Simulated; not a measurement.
# YbO3Mn, a composed functional: a self-consistent calculation at fixed positions

Program: an electronic-structure code (development build), plane waves with its own PAW datasets. The cell is a known structure type with other elements put in, at an estimated volume. It was generated, and needn't be a real material.

## Input

Lengths are in Å, energies in eV and positions fractional. Keys for the starting density, mixing and convergence are left out.

```yaml
crystal:
  lattice:
    - [3.743522, 0.0, 0.0]
    - [0.0, 3.743522, 0.0]
    - [0.0, 0.0, 3.743522]
  atoms:
    - { symbol: Yb, position: [0.0, 0.0, 0.0], spin: 1.0 }
    - { symbol: O, position: [0.5, 0.5, 0.0] }
    - { symbol: O, position: [0.0, 0.5, 0.5] }
    - { symbol: O, position: [0.5, 0.0, 0.5] }
    - { symbol: Mn, position: [0.5, 0.5, 0.5], spin: 4.5 }
kpoints:
  mp_grid: { grid: [3, 3, 3], shift: [0, 0, 0] }
magnetization:
  spin_polarized: true
scf:
  occupations: { method: fermi_dirac }
hamiltonian:
  pseudopotentials: { kind: paw }
  xc:
    exchange: pbe
    correlation: pbe
    exx: { coeff: 0.289, omega: 0.192 }
basis:
  ecutwfc: 420
```

## Result

The hybrid ran on the mesh above. Its free energy and density were then corrected to a 5×5×5 mesh, by adding the change that a PBE run showed between the two meshes.

- Free energy: -19397.4658 eV per cell, -3879.4932 eV per atom (its zero depends on the PAW datasets)
- Valence electrons: 57
- Spin: collinear
- Total spin moment of the cell: about 4.6 μB

Electrons near each atom are the smooth valence density's integral over a sphere (radii in Å: Yb 1.40, O 0.95, Mn 1.40). The spheres may overlap, only waves up to 11 Å⁻¹ are summed, and the values aren't ionic charges. The spin moments are the program's own, from other spheres that don't overlap.

| Atom | Electrons | Spin moment, μB |
|---|---|---|
| Yb 1 | 21.72 | 0.74 |
| O 2 | 5.83 | 0.00 |
| O 3 | 5.83 | 0.00 |
| O 4 | 5.83 | 0.00 |
| Mn 5 | 16.25 | 3.20 |

Long-wave Fourier components of the smooth valence density, as the integral over the cell of the density times exp(-iG·r), in electrons:

| h k l | d, Å | Re | Im |
|---|---|---|---|
| 0 0 1 | 3.744 | 1.68 | 0.00 |
| 0 1 0 | 3.744 | 1.67 | 0.00 |
| 1 0 0 | 3.744 | 1.67 | 0.00 |
| 0 1 1 | 2.647 | 20.3 | 0.00 |
| 0 1 -1 | 2.647 | 20.3 | 0.00 |
| 1 0 1 | 2.647 | 20.3 | 0.00 |
| 1 0 -1 | 2.647 | 20.3 | 0.00 |
| 1 1 0 | 2.647 | 20.3 | 0.00 |
| 1 -1 0 | 2.647 | 20.3 | 0.00 |
| 1 1 1 | 2.161 | 14.9 | 0.00 |
| 1 1 -1 | 2.161 | 14.9 | 0.00 |
| 1 -1 1 | 2.161 | 14.9 | 0.00 |
| 1 -1 -1 | 2.161 | 14.9 | 0.00 |
| 0 0 2 | 1.872 | 26.2 | 0.00 |

This state isn't known to be the ground state. The atoms' spin moments are those before the correction to the finer mesh.
